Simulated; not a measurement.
# Mo2Se2Ge2, r2SCAN: a self-consistent calculation at fixed positions

Program: an electronic-structure code (development build), plane waves with its own PAW datasets. The cell is a known structure type with other elements put in, then strained and with its atoms displaced. It was generated, and needn't be a real material.

## Input

Lengths are in Å, energies in eV and positions fractional. Keys for the starting density, mixing and convergence are left out.

```yaml
crystal:
  lattice:
    - [-0.035726, 3.77563, -0.022343]
    - [3.751604, -0.035726, 0.035028]
    - [1.782362, 1.91816, -8.013393]
  atoms:
    - { symbol: Mo, position: [0.14835, 0.156572, 0.701878] }
    - { symbol: Mo, position: [0.888887, 0.813171, 0.232836] }
    - { symbol: Se, position: [0.323136, 0.284345, 0.391951] }
    - { symbol: Se, position: [0.73589, 0.693806, 0.611772] }
    - { symbol: Ge, position: [0.476547, 0.955218, 0.019218] }
    - { symbol: Ge, position: [0.000593, 0.459126, 0.968227] }
kpoints:
  mp_grid: { grid: [5, 5, 3], shift: [0.0, 0.5, 0.5] }
magnetization:
  spin_polarized: false
scf:
  occupations: { method: gaussian, width: 0.1912 }
  lower_state_search: "off"
hamiltonian:
  pseudopotentials: { kind: paw }
  xc: r2scan
basis:
  ecutwfc: 500
```

## Result

- Free energy: -29495.1542 eV per cell, -4915.8590 eV per atom (its zero depends on the PAW datasets)
- Energy extrapolated to zero smearing: -29495.0980 eV per cell
- Valence electrons: 88
- k-points at the start of the run: 38
- Spin: not polarised

Electrons near each atom are the smooth valence density's integral over a sphere (radii in Å: Mo 1.40, Se 1.40, Ge 1.40). The spheres may overlap, only waves up to 11 Å⁻¹ are summed, and the values aren't ionic charges.

| Atom | Electrons |
|---|---|
| Mo 1 | 12.48 |
| Mo 2 | 12.42 |
| Se 3 | 15.10 |
| Se 4 | 15.10 |
| Ge 5 | 13.15 |
| Ge 6 | 13.05 |

Long-wave Fourier components of the smooth valence density, as its integral over the cell times exp(-iG·r), in electrons:

| h k l | d, Å | Re | Im |
|---|---|---|---|
| 0 0 1 | 8.018 | 0.33 | 0.77 |
| 0 0 2 | 4.009 | 8.24 | -6.17 |
| 1 0 1 | 3.684 | 2.19 | 4.84 |
| 0 1 0 | 3.667 | 1.74 | 0.60 |
| 1 0 0 | 3.665 | 6.18 | -1.89 |
| 0 1 1 | 3.637 | 5.96 | 0.95 |
| 1 0 2 | 3.101 | 6.40 | -3.19 |
| 0 1 -1 | 3.098 | 3.00 | 6.43 |
| 1 0 -1 | 3.067 | 6.30 | -3.81 |
| 0 1 2 | 3.044 | 13.0 | -9.49 |
| 1 -1 0 | 2.686 | 14.6 | -4.27 |
| 0 0 3 | 2.673 | 28.4 | 3.66 |
| 1 1 1 | 2.636 | 15.7 | -6.77 |
| 1 -1 1 | 2.564 | -36.2 | 6.67 |

This state isn't known to be the ground state.
